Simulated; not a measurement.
# MnGa6Gd2, PBE: a self-consistent calculation at fixed positions

Program: an electronic-structure code (development build), plane waves with its own PAW datasets. The cell is strained, with displaced atoms. It was generated, and needn't be a real material.

## Input

Lengths are in Å, energies in eV and positions fractional. Keys for the starting density, mixing and convergence are left out.

```yaml
crystal:
  lattice:
    - [0.034505, 4.365173, 4.512861]
    - [4.383371, 0.031274, 4.516092]
    - [4.462806, 4.447839, -0.048161]
  atoms:
    - { symbol: Mn, position: [0.527152, 0.469133, 0.509013] }
    - { symbol: Ga, position: [0.783299, 0.196058, 0.21702] }
    - { symbol: Ga, position: [0.199512, 0.792486, 0.204214] }
    - { symbol: Ga, position: [0.204288, 0.784964, 0.796401] }
    - { symbol: Ga, position: [0.748477, 0.222325, 0.805154] }
    - { symbol: Ga, position: [0.232006, 0.232976, 0.760426] }
    - { symbol: Ga, position: [0.775948, 0.803178, 0.205968] }
    - { symbol: Gd, position: [0.229681, 0.244616, 0.277903] }
    - { symbol: Gd, position: [0.759587, 0.751375, 0.756356] }
kpoints:
  mp_grid: { grid: [4, 4, 4], shift: [0.0, 0.5, 0.5] }
magnetization:
  spin_polarized: false
scf:
  occupations: { method: fermi_dirac }
  lower_state_search: "off"
hamiltonian:
  pseudopotentials: { kind: paw }
  xc: pbe
basis:
  ecutwfc: 420
```

## Result

- Free energy: -45250.9553 eV per cell, -5027.8839 eV per atom (its zero depends on the PAW datasets)
- Energy extrapolated to zero smearing: -45250.0604 eV per cell
- Valence electrons: 129
- k-points at the start of the run: 32
- Spin: not polarised

Electrons near each atom are the smooth valence density's integral over a sphere (radii in Å: Mn 1.40, Ga 1.40, Gd 1.40). The spheres may overlap, only waves up to 11 Å⁻¹ are summed, and the values aren't ionic charges.

| Atom | Electrons |
|---|---|
| Mn 1 | 14.48 |
| Ga 2 | 12.21 |
| Ga 3 | 12.13 |
| Ga 4 | 12.09 |
| Ga 5 | 12.22 |
| Ga 6 | 12.03 |
| Ga 7 | 12.22 |
| Gd 8 | 15.88 |
| Gd 9 | 15.88 |

Long-wave Fourier components of the smooth valence density, as its integral over the cell times exp(-iG·r), in electrons:

| h k l | d, Å | Re | Im |
|---|---|---|---|
| 0 0 1 | 5.213 | 1.30 | 0.92 |
| 1 1 1 | 5.139 | 1.46 | 1.23 |
| 0 1 0 | 5.088 | 3.74 | -2.93 |
| 1 0 0 | 5.083 | 1.81 | 3.04 |
| 1 1 0 | 4.538 | 8.33 | 6.51 |
| 0 1 1 | 4.405 | 9.68 | 2.21 |
| 1 0 1 | 4.390 | 9.10 | -1.72 |
| 1 0 -1 | 3.176 | 16.2 | 6.38 |
| 0 1 -1 | 3.173 | 17.8 | 11.3 |
| 1 1 2 | 3.150 | 19.0 | -4.47 |
| 1 2 1 | 3.145 | 18.3 | 2.10 |
| 2 1 1 | 3.137 | 16.3 | -4.26 |
| 1 -1 0 | 3.070 | 16.8 | -4.98 |
| 1 1 -1 | 2.744 | -4.63 | 3.31 |

This state isn't known to be the ground state.
